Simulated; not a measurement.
# K2Cl2O4, PBE: a self-consistent calculation at fixed positions

Program: an electronic-structure code (development build), plane waves with its own PAW datasets. The cell is strained, with displaced atoms. It was generated, and needn't be a real material.

## Input

Lengths are in Å, energies in eV and positions fractional. Keys for the starting density, mixing and convergence are left out.

```yaml
crystal:
  lattice:
    - [3.126086, 3.220292, -0.006023]
    - [3.100687, -3.195829, -0.024196]
    - [0.036272, -0.021009, -7.445313]
  atoms:
    - { symbol: K, position: [0.989107, 0.99872, 0.014267] }
    - { symbol: K, position: [0.004254, 0.004113, 0.504318] }
    - { symbol: Cl, position: [0.452388, 0.529944, 0.7385] }
    - { symbol: Cl, position: [0.519625, 0.462651, 0.25653] }
    - { symbol: O, position: [0.114646, 0.468682, 0.752009] }
    - { symbol: O, position: [0.879562, 0.547428, 0.253049] }
    - { symbol: O, position: [0.472467, 0.127413, 0.244868] }
    - { symbol: O, position: [0.53094, 0.879168, 0.749353] }
kpoints:
  mp_grid: { grid: [4, 4, 3], shift: [0.0, 0.5, 0.0] }
magnetization:
  spin_polarized: false
scf:
  occupations: { method: fermi_dirac }
  lower_state_search: "off"
hamiltonian:
  pseudopotentials: { kind: paw }
  xc: pbe
basis:
  ecutwfc: 420
```

## Result

- Free energy: -7499.6045 eV per cell, -937.4506 eV per atom (its zero depends on the PAW datasets)
- Energy extrapolated to zero smearing: -7499.6045 eV per cell
- Valence electrons: 56
- k-points at the start of the run: 24
- Spin: not polarised

Electrons near each atom are the smooth valence density's integral over a sphere (radii in Å: K 1.40, Cl 1.28, O 0.95). The spheres may overlap, only waves up to 11 Å⁻¹ are summed, and the values aren't ionic charges.

| Atom | Electrons |
|---|---|
| K 1 | 7.83 |
| K 2 | 7.83 |
| Cl 3 | 7.48 |
| Cl 4 | 7.42 |
| O 5 | 5.81 |
| O 6 | 5.67 |
| O 7 | 5.86 |
| O 8 | 5.74 |

Long-wave Fourier components of the smooth valence density, as its integral over the cell times exp(-iG·r), in electrons:

| h k l | d, Å | Re | Im |
|---|---|---|---|
| 0 0 1 | 7.445 | -0.59 | -0.48 |
| 1 0 0 | 4.486 | 1.15 | -0.26 |
| 0 1 0 | 4.451 | 0.95 | 0.06 |
| 1 0 1 | 3.848 | 7.01 | 0.39 |
| 0 1 1 | 3.839 | -5.70 | -0.35 |
| 1 0 -1 | 3.837 | -6.41 | 0.63 |
| 0 1 -1 | 3.802 | 6.88 | 0.38 |
| 0 0 2 | 3.723 | -16.3 | -1.69 |
| 1 -1 0 | 3.208 | 6.92 | 0.34 |
| 1 1 0 | 3.113 | 1.59 | 1.38 |
| 1 -1 -1 | 2.952 | 16.5 | 1.28 |
| 1 -1 1 | 2.940 | -17.3 | -0.82 |
| 1 1 1 | 2.882 | 0.35 | 0.40 |
| 0 1 2 | 2.871 | 17.6 | -1.67 |

This state isn't known to be the ground state.
